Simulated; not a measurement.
# Cu2O4H4, r2SCAN +U: a self-consistent calculation at fixed positions

Program: an electronic-structure code (development build), plane waves with its own PAW datasets. The cell is strained, with displaced atoms. It was generated, and needn't be a real material.

## Input

Lengths are in Å, energies in eV and positions fractional. Keys for the starting density, mixing and convergence are left out.

```yaml
crystal:
  lattice:
    - [2.834561, 0.008685, 0.059088]
    - [1.401671, -5.181397, 0.011009]
    - [-0.105389, -0.018395, -5.251877]
  atoms:
    - { symbol: Cu, position: [0.181493, 0.632647, 0.75234] }
    - { symbol: Cu, position: [0.815288, 0.363557, 0.247799] }
    - { symbol: O, position: [0.568686, 0.878873, 0.745679] }
    - { symbol: O, position: [0.450354, 0.113837, 0.243976] }
    - { symbol: O, position: [0.798625, 0.399057, 0.797027] }
    - { symbol: O, position: [0.215278, 0.592534, 0.307915] }
    - { symbol: H, position: [0.493118, 0.992079, 0.5814] }
    - { symbol: H, position: [0.491426, 0.008019, 0.087798] }
    - { symbol: H, position: [0.90216, 0.204118, 0.811197] }
    - { symbol: H, position: [0.098055, 0.797965, 0.311823] }
kpoints:
  mp_grid: { grid: [7, 4, 4], shift: [0.0, 0.5, 0.5] }
magnetization:
  spin_polarized: false
scf:
  occupations: { method: gaussian, width: 0.0949 }
  lower_state_search: "off"
hamiltonian:
  pseudopotentials: { kind: paw }
  xc: r2scan
  hubbard:
    projectors: all-electron-ortho-atomic
    sites: [{ species: Cu, l: d, u_eff: 1.67 }]
basis:
  ecutwfc: 500
```

## Result

- Free energy: -15596.9148 eV per cell, -1559.6915 eV per atom (its zero depends on the PAW datasets)
- Energy extrapolated to zero smearing: -15596.9089 eV per cell
- Valence electrons: 66
- k-points at the start of the run: 56
- Spin: not polarised

Electrons near each atom are the smooth valence density's integral over a sphere (radii in Å: Cu 1.40, O 0.95, H 0.66). The spheres may overlap, only waves up to 11 Å⁻¹ are summed, and the values aren't ionic charges.

| Atom | Electrons |
|---|---|
| Cu 1 | 19.43 |
| Cu 2 | 19.39 |
| O 3 | 5.84 |
| O 4 | 5.89 |
| O 5 | 5.86 |
| O 6 | 5.81 |
| H 7 | 0.88 |
| H 8 | 1.00 |
| H 9 | 0.94 |
| H 10 | 0.83 |

Eigenvalues of the Hubbard occupation matrices (for one spin):

- Cu 1 3d: 0.72 0.98 0.99 1.00 1.00
- Cu 2 3d: 0.73 0.98 0.99 1.00 1.00

Long-wave Fourier components of the smooth valence density, as the integral over the cell of the density times exp(-iG·r), in electrons:

| h k l | d, Å | Re | Im |
|---|---|---|---|
| 0 0 1 | 5.248 | 0.17 | 0.10 |
| 0 1 0 | 5.186 | -21.7 | -0.33 |
| 0 1 1 | 3.702 | -23.7 | -2.99 |
| 0 1 -1 | 3.676 | 23.7 | -2.16 |
| 1 0 0 | 2.737 | 5.49 | 0.46 |
| 1 1 0 | 2.729 | 6.23 | 0.44 |
| 0 0 2 | 2.624 | -41.8 | 4.25 |
| 0 2 0 | 2.593 | 0.48 | 0.12 |
| 1 0 -1 | 2.469 | -13.6 | 1.69 |
| 1 1 -1 | 2.459 | 13.9 | -1.66 |
| 1 0 1 | 2.387 | 13.8 | 3.11 |
| 1 1 1 | 2.385 | -13.7 | -2.95 |
| 0 1 2 | 2.348 | 15.6 | -4.12 |
| 0 1 -2 | 2.335 | 17.0 | 4.89 |

This state isn't known to be the ground state.
